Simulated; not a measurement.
# Zn2N2Br2, PBE: a self-consistent calculation at fixed positions

Program: an electronic-structure code (development build), plane waves with its own PAW datasets. The cell is a known structure type with other elements put in, at an estimated volume. It was generated, and needn't be a real material.

## Input

Lengths are in Å, energies in eV and positions fractional. Keys for the starting density, mixing and convergence are left out.

```yaml
crystal:
  lattice:
    - [3.892975, 0.0, 0.0]
    - [0.0, 3.319983, 0.0]
    - [0.0, 0.0, 8.259808]
  atoms:
    - { symbol: Zn, position: [0.0, 0.5, 0.08] }
    - { symbol: Zn, position: [0.5, 0.0, 0.92] }
    - { symbol: "N", position: [0.0, 0.0, 0.95] }
    - { symbol: "N", position: [0.5, 0.5, 0.05] }
    - { symbol: Br, position: [0.0, 0.0, 0.33] }
    - { symbol: Br, position: [0.5, 0.5, 0.67] }
kpoints:
  mp_grid: { grid: [5, 5, 2], shift: [0.0, 0.0, 0.5] }
magnetization:
  spin_polarized: false
scf:
  occupations: { method: fermi_dirac }
  lower_state_search: "off"
hamiltonian:
  pseudopotentials: { kind: paw }
  xc: pbe
basis:
  ecutwfc: 420
```

## Result

- Free energy: -12968.1495 eV per cell, -2161.3582 eV per atom (its zero depends on the PAW datasets)
- Energy extrapolated to zero smearing: -12968.0447 eV per cell
- Valence electrons: 48
- k-points at the start of the run: 9
- Spin: not polarised

Electrons near each atom are the smooth valence density's integral over a sphere (radii in Å: Zn 1.40, N 1.02, Br 1.40). The spheres may overlap, only waves up to 11 Å⁻¹ are summed, and the values aren't ionic charges.

| Atom | Electrons |
|---|---|
| Zn 1 | 12.08 |
| Zn 2 | 12.08 |
| N 3 | 4.74 |
| N 4 | 4.74 |
| Br 5 | 5.94 |
| Br 6 | 5.94 |

Long-wave Fourier components of the smooth valence density, as its integral over the cell times exp(-iG·r), in electrons:

| h k l | d, Å | Re | Im |
|---|---|---|---|
| 0 0 1 | 8.260 | 22.8 | 0.00 |
| 0 0 2 | 4.130 | 12.2 | 0.00 |
| 1 0 1 | 3.521 | 0.00 | -12.6 |
| 1 0 -1 | 3.521 | 0.00 | 12.6 |
| 0 1 1 | 3.080 | 0.00 | 5.01 |
| 0 1 -1 | 3.080 | 0.00 | -5.01 |
| 1 0 2 | 2.833 | 0.00 | -5.79 |
| 1 0 -2 | 2.833 | 0.00 | 5.79 |
| 0 0 3 | 2.753 | 9.41 | 0.00 |
| 0 1 2 | 2.588 | 0.00 | 19.8 |
| 0 1 -2 | 2.588 | 0.00 | -19.8 |
| 1 1 0 | 2.526 | -5.55 | 0.00 |
| 1 -1 0 | 2.526 | -5.55 | 0.00 |
| 1 1 1 | 2.416 | -9.29 | 0.00 |

This state isn't known to be the ground state.
